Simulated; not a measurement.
# Zn6Nd2Ni3, r2SCAN: a self-consistent calculation at fixed positions

Program: an electronic-structure code (development build), plane waves with its own PAW datasets. The cell is a known structure type with other elements put in, then strained and with its atoms displaced. It was generated, and needn't be a real material.

## Input

Lengths are in Å, energies in eV and positions fractional. Keys for the starting density, mixing and convergence are left out.

```yaml
crystal:
  lattice:
    - [7.455187, 0.050405, 0.045744]
    - [-3.683941, 6.184498, -0.209279]
    - [0.024446, -0.115028, 3.845558]
  atoms:
    - { symbol: Zn, position: [0.161397, 0.985221, 0.962275] }
    - { symbol: Zn, position: [0.850008, 0.879504, 0.011941] }
    - { symbol: Zn, position: [0.04057, 0.229831, 0.955668] }
    - { symbol: Nd, position: [0.304978, 0.660719, 0.049945] }
    - { symbol: Nd, position: [0.664676, 0.351152, 0.997533] }
    - { symbol: Ni, position: [0.391255, 0.008017, 0.501385] }
    - { symbol: Ni, position: [0.626914, 0.615577, 0.446315] }
    - { symbol: Ni, position: [0.961156, 0.36772, 0.469601] }
    - { symbol: Zn, position: [0.725557, 0.99724, 0.490733] }
    - { symbol: Zn, position: [0.303234, 0.302099, 0.491109] }
    - { symbol: Zn, position: [0.987812, 0.700724, 0.558554] }
kpoints:
  mp_grid: { grid: [3, 3, 5], shift: [0.0, 0.0, 0.0] }
magnetization:
  spin_polarized: false
scf:
  occupations: { method: fermi_dirac }
  lower_state_search: standard
hamiltonian:
  pseudopotentials: { kind: paw }
  xc: r2scan
basis:
  ecutwfc: 500
```

## Result

- Free energy: -52175.5165 eV per cell, -4743.2288 eV per atom (its zero depends on the PAW datasets)
- Energy extrapolated to zero smearing: -52175.1280 eV per cell
- Valence electrons: 154
- k-points at the start of the run: 23
- Spin: not polarised

Electrons near each atom are the smooth valence density's integral over a sphere (radii in Å: Zn 1.40, Nd 1.40, Ni 1.38). The spheres may overlap, only waves up to 11 Å⁻¹ are summed, and the values aren't ionic charges.

| Atom | Electrons |
|---|---|
| Zn 1 | 11.90 |
| Zn 2 | 11.94 |
| Zn 3 | 11.88 |
| Nd 4 | 11.59 |
| Nd 5 | 11.59 |
| Ni 6 | 17.69 |
| Ni 7 | 17.79 |
| Ni 8 | 17.88 |
| Zn 9 | 11.54 |
| Zn 10 | 11.47 |
| Zn 11 | 11.60 |

Long-wave Fourier components of the smooth valence density, as its integral over the cell times exp(-iG·r), in electrons:

| h k l | d, Å | Re | Im |
|---|---|---|---|
| 1 0 0 | 6.430 | 10.2 | 2.67 |
| 1 -1 0 | 6.349 | 5.36 | -2.20 |
| 0 1 0 | 6.201 | 4.27 | -3.70 |
| 0 0 1 | 3.840 | -27.6 | -3.77 |
| 2 -1 0 | 3.727 | -14.4 | 22.2 |
| 1 1 0 | 3.637 | -11.6 | -19.6 |
| 1 -2 0 | 3.593 | -13.2 | -17.7 |
| 0 1 -1 | 3.356 | 7.52 | -6.38 |
| 1 -1 1 | 3.349 | 18.3 | 1.50 |
| 1 0 -1 | 3.326 | 10.3 | -15.5 |
| 1 0 1 | 3.268 | 19.5 | 0.18 |
| 1 -1 -1 | 3.227 | 5.31 | 3.91 |
| 2 0 0 | 3.215 | 0.72 | 4.90 |
| 0 1 1 | 3.180 | 12.2 | 7.96 |

This state isn't known to be the ground state.
